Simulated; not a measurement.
# SbWZn3, r2SCAN with spin-orbit coupling: a self-consistent calculation at fixed positions

Program: an electronic-structure code (development build), plane waves with its own PAW datasets. The cell is a known structure type with other elements put in, then strained and with its atoms displaced. It was generated, and needn't be a real material.

## Input

Lengths are in Å, energies in eV and positions fractional. Keys for the starting density, mixing and convergence are left out.

```yaml
crystal:
  lattice:
    - [4.450449, 0.002508, -0.019687]
    - [0.002508, 4.397966, -0.00693]
    - [-0.019687, -0.00693, 4.484737]
  atoms:
    - { symbol: Sb, position: [0.511919, 0.489942, 0.490453] }
    - { symbol: W, position: [0.014099, 0.023466, 0.010519] }
    - { symbol: Zn, position: [0.002939, 0.521608, 0.485803] }
    - { symbol: Zn, position: [0.49907, 0.986394, 0.483879] }
    - { symbol: Zn, position: [0.48756, 0.491379, 0.000253] }
kpoints:
  mp_grid: { grid: [4, 4, 4], shift: [0.0, 0.0, 0.0] }
magnetization:
  noncollinear: true
  spin_orbit: true
scf:
  occupations: { method: fermi_dirac }
hamiltonian:
  pseudopotentials: { kind: paw_fr }
  xc: r2scan
basis:
  ecutwfc: 500
```

## Result

- Free energy: -26820.0119 eV per cell, -5364.0024 eV per atom (its zero depends on the PAW datasets)
- Energy extrapolated to zero smearing: -26819.9322 eV per cell
- Valence electrons: 65
- k-points at the start of the run: 36
- Spin: spinor wavefunctions, with every site's spin moment under 0.01 μB

Electrons near each atom are the smooth valence density's integral over a sphere (radii in Å: Sb 1.40, W 1.40, Zn 1.40). The spheres may overlap, only waves up to 11 Å⁻¹ are summed, and the values aren't ionic charges.

| Atom | Electrons |
|---|---|
| Sb 1 | 14.22 |
| W 2 | 12.03 |
| Zn 3 | 11.84 |
| Zn 4 | 11.92 |
| Zn 5 | 11.84 |

Long-wave Fourier components of the smooth valence density, as its integral over the cell times exp(-iG·r), in electrons:

| h k l | d, Å | Re | Im |
|---|---|---|---|
| 0 0 1 | 4.485 | -11.2 | -3.31 |
| 1 0 0 | 4.450 | -11.2 | -1.09 |
| 0 1 0 | 4.398 | -11.2 | -0.56 |
| 1 0 -1 | 3.173 | 8.29 | -2.02 |
| 1 0 1 | 3.145 | 8.15 | -1.72 |
| 0 1 -1 | 3.145 | 8.01 | -2.87 |
| 0 1 1 | 3.135 | 8.12 | -2.98 |
| 1 1 0 | 3.130 | 8.04 | -0.24 |
| 1 -1 0 | 3.126 | 8.17 | -0.96 |
| 1 1 -1 | 2.577 | 20.9 | -1.33 |
| 1 -1 -1 | 2.570 | 21.2 | 1.31 |
| 1 -1 1 | 2.560 | 21.0 | 2.45 |
| 1 1 1 | 2.557 | 20.6 | -0.18 |
| 0 0 2 | 2.242 | 32.1 | 2.79 |

A later search on this cell and these settings reached a lower state, so the state above isn't the ground state.
